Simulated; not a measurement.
# Ge3LaB, PBEsol with spin-orbit coupling: a self-consistent calculation at fixed positions

Program: an electronic-structure code (development build), plane waves with its own PAW datasets. The cell is a known structure type with other elements put in, then strained and with its atoms displaced. It was generated, and needn't be a real material.

## Input

Lengths are in Å, energies in eV and positions fractional. Keys for the starting density, mixing and convergence are left out.

```yaml
crystal:
  lattice:
    - [4.544024, -0.006334, 0.002451]
    - [-0.006334, 4.534512, -0.004176]
    - [0.002451, -0.004176, 4.535429]
  atoms:
    - { symbol: Ge, position: [0.007882, 0.495046, 0.502672] }
    - { symbol: Ge, position: [0.510803, 0.00472, 0.497818] }
    - { symbol: Ge, position: [0.504586, 0.501427, 0.986551] }
    - { symbol: La, position: [0.993851, 0.000335, 0.993154] }
    - { symbol: B, position: [0.494915, 0.499984, 0.498305] }
kpoints:
  mp_grid: { grid: [4, 4, 4], shift: [0.0, 0.5, 0.5] }
magnetization:
  noncollinear: true
  spin_orbit: true
scf:
  occupations: { method: fermi_dirac }
hamiltonian:
  pseudopotentials: { kind: paw_fr }
  xc: pbesol
basis:
  ecutwfc: 420
```

## Result

- Free energy: -19079.3793 eV per cell, -3815.8759 eV per atom (its zero depends on the PAW datasets)
- Energy extrapolated to zero smearing: -19079.3271 eV per cell
- Valence electrons: 56
- k-points at the start of the run: 32
- Spin: spinor wavefunctions, with every site's spin moment under 0.01 μB

Electrons near each atom are the smooth valence density's integral over a sphere (radii in Å: Ge 1.40, La 1.40, B 1.15). The spheres may overlap, only waves up to 11 Å⁻¹ are summed, and the values aren't ionic charges.

| Atom | Electrons |
|---|---|
| Ge 1 | 12.99 |
| Ge 2 | 12.96 |
| Ge 3 | 12.96 |
| La 4 | 8.31 |
| B 5 | 2.78 |

Long-wave Fourier components of the smooth valence density, as its integral over the cell times exp(-iG·r), in electrons:

| h k l | d, Å | Re | Im |
|---|---|---|---|
| 1 0 0 | 4.544 | -6.90 | 0.76 |
| 0 0 1 | 4.535 | -7.03 | 1.29 |
| 0 1 0 | 4.535 | -6.98 | -0.62 |
| 1 -1 0 | 3.214 | -4.10 | 1.24 |
| 1 0 1 | 3.212 | -4.13 | 0.00 |
| 0 1 -1 | 3.210 | -4.08 | 1.64 |
| 1 0 -1 | 3.208 | -4.10 | 0.66 |
| 1 1 0 | 3.205 | -4.11 | 1.00 |
| 0 1 1 | 3.204 | -4.10 | -0.26 |
| 1 -1 1 | 2.625 | 28.6 | -0.30 |
| 1 -1 -1 | 2.620 | 28.5 | -1.99 |
| 1 1 -1 | 2.618 | 28.5 | -2.14 |
| 1 1 1 | 2.617 | 28.5 | -0.45 |
| 2 0 0 | 2.272 | 26.8 | -2.13 |

This state isn't known to be the ground state.
